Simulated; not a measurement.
# I5Tl2BrPb2, PBE: a self-consistent calculation at fixed positions

Program: an electronic-structure code (development build), plane waves with its own PAW datasets. The cell is a crystal's, with a point defect. It was generated, and needn't be a real material.

## Input

Lengths are in Å, energies in eV and positions fractional. Keys for the starting density, mixing and convergence are left out.

```yaml
crystal:
  lattice:
    - [4.618003, 0.004841, -0.013023]
    - [2.301212, -7.422171, -0.010776]
    - [0.033386, -0.006794, -11.853708]
  atoms:
    - { symbol: I, position: [0.949458, 0.175537, 0.744723] }
    - { symbol: I, position: [0.047617, 0.864683, 0.261695] }
    - { symbol: Tl, position: [0.252792, 0.509917, 0.753217] }
    - { symbol: Tl, position: [0.725016, 0.475414, 0.220349] }
    - { symbol: I, position: [0.664097, 0.711839, 0.937966] }
    - { symbol: I, position: [0.372149, 0.298557, 0.43269] }
    - { symbol: I, position: [0.30849, 0.280422, 0.055744] }
    - { symbol: Br, position: [0.689051, 0.689793, 0.574246] }
    - { symbol: Pb, position: [0.985251, 0.978546, 0.001246] }
    - { symbol: Pb, position: [0.953459, 0.003083, 0.492985] }
kpoints:
  mp_grid: { grid: [4, 3, 2], shift: [0.5, 0.5, 0.0] }
magnetization:
  spin_polarized: false
scf:
  occupations: { method: fermi_dirac }
  lower_state_search: "off"
hamiltonian:
  pseudopotentials: { kind: paw }
  xc: pbe
basis:
  ecutwfc: 420
```

## Result

- Free energy: -87055.2657 eV per cell, -8705.5266 eV per atom (its zero depends on the PAW datasets)
- Energy extrapolated to zero smearing: -87055.2657 eV per cell
- Valence electrons: 146
- k-points at the start of the run: 12
- Spin: not polarised

Electrons near each atom are the smooth valence density's integral over a sphere (radii in Å: I 1.40, Tl 1.40, Br 1.40, Pb 1.40). The spheres may overlap, only waves up to 11 Å⁻¹ are summed, and the values aren't ionic charges.

| Atom | Electrons |
|---|---|
| I 1 | 15.09 |
| I 2 | 15.12 |
| Tl 3 | 11.14 |
| Tl 4 | 11.13 |
| I 5 | 15.11 |
| I 6 | 15.08 |
| I 7 | 15.10 |
| Br 8 | 6.00 |
| Pb 9 | 11.84 |
| Pb 10 | 11.83 |

Long-wave Fourier components of the smooth valence density, as its integral over the cell times exp(-iG·r), in electrons:

| h k l | d, Å | Re | Im |
|---|---|---|---|
| 0 0 1 | 11.854 | 10.4 | -3.51 |
| 0 1 0 | 7.425 | 5.33 | -11.0 |
| 0 1 1 | 6.295 | 0.21 | 5.33 |
| 0 1 -1 | 6.289 | -6.50 | 12.3 |
| 0 0 2 | 5.927 | 7.68 | 5.77 |
| 0 1 2 | 4.635 | 8.83 | -0.07 |
| 0 1 -2 | 4.629 | 23.1 | -5.15 |
| 1 0 0 | 4.412 | 20.4 | -2.11 |
| 1 1 0 | 4.407 | 13.2 | 8.90 |
| 1 0 1 | 4.142 | -5.58 | 5.94 |
| 1 1 1 | 4.138 | -0.51 | -14.3 |
| 1 0 -1 | 4.128 | 1.69 | 0.59 |
| 1 1 -1 | 4.123 | -20.4 | -8.36 |
| 0 0 3 | 3.951 | 5.42 | -9.95 |

This state isn't known to be the ground state.
